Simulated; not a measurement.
# B2YIr3, PBE: a self-consistent calculation at fixed positions

Program: an electronic-structure code (development build), plane waves with its own PAW datasets. The cell is strained, with displaced atoms. It was generated, and needn't be a real material.

## Input

Lengths are in Å, energies in eV and positions fractional. Keys for the starting density, mixing and convergence are left out.

```yaml
crystal:
  lattice:
    - [2.717766, 4.503271, -0.010358]
    - [2.667278, -4.474089, 0.018273]
    - [0.015857, 0.009551, -2.959164]
  atoms:
    - { symbol: B, position: [0.335146, 0.669716, 0.990467] }
    - { symbol: B, position: [0.659206, 0.34173, 0.991216] }
    - { symbol: "Y", position: [0.994828, 0.995121, 0.006471] }
    - { symbol: Ir, position: [0.496238, 0.009308, 0.492041] }
    - { symbol: Ir, position: [0.01423, 0.507333, 0.52175] }
    - { symbol: Ir, position: [0.498161, 0.509053, 0.504954] }
kpoints:
  mp_grid: { grid: [4, 4, 6], shift: [0.5, 0.5, 0.0] }
magnetization:
  spin_polarized: false
scf:
  occupations: { method: fermi_dirac }
  lower_state_search: "off"
hamiltonian:
  pseudopotentials: { kind: paw }
  xc: pbe
basis:
  ecutwfc: 420
```

## Result

- Free energy: -39969.0429 eV per cell, -6661.5071 eV per atom (its zero depends on the PAW datasets)
- Energy extrapolated to zero smearing: -39969.0056 eV per cell
- Valence electrons: 68
- k-points at the start of the run: 48
- Spin: not polarised

Electrons near each atom are the smooth valence density's integral over a sphere (radii in Å: B 1.15, Y 1.40, Ir 1.40). The spheres may overlap, only waves up to 11 Å⁻¹ are summed, and the values aren't ionic charges.

| Atom | Electrons |
|---|---|
| B 1 | 3.74 |
| B 2 | 3.56 |
| Y 3 | 9.17 |
| Ir 4 | 16.68 |
| Ir 5 | 16.66 |
| Ir 6 | 16.85 |

Long-wave Fourier components of the smooth valence density, as its integral over the cell times exp(-iG·r), in electrons:

| h k l | d, Å | Re | Im |
|---|---|---|---|
| 1 0 0 | 4.640 | -7.95 | -1.47 |
| 0 1 0 | 4.595 | -7.81 | 0.92 |
| 1 -1 0 | 4.488 | -7.48 | 0.31 |
| 0 0 1 | 2.959 | -21.4 | 1.14 |
| 1 1 0 | 2.692 | -2.05 | 1.39 |
| 2 -1 0 | 2.628 | -2.12 | 1.69 |
| 1 -2 0 | 2.603 | -2.03 | -2.20 |
| 1 0 1 | 2.502 | 11.4 | 2.14 |
| 0 1 -1 | 2.488 | 11.1 | 1.83 |
| 0 1 1 | 2.488 | 10.9 | -2.20 |
| 1 0 -1 | 2.487 | 11.0 | 0.08 |
| 1 -1 1 | 2.478 | 10.9 | -0.95 |
| 1 -1 -1 | 2.463 | 11.1 | 0.40 |
| 2 0 0 | 2.320 | 24.5 | -0.60 |

This state isn't known to be the ground state.
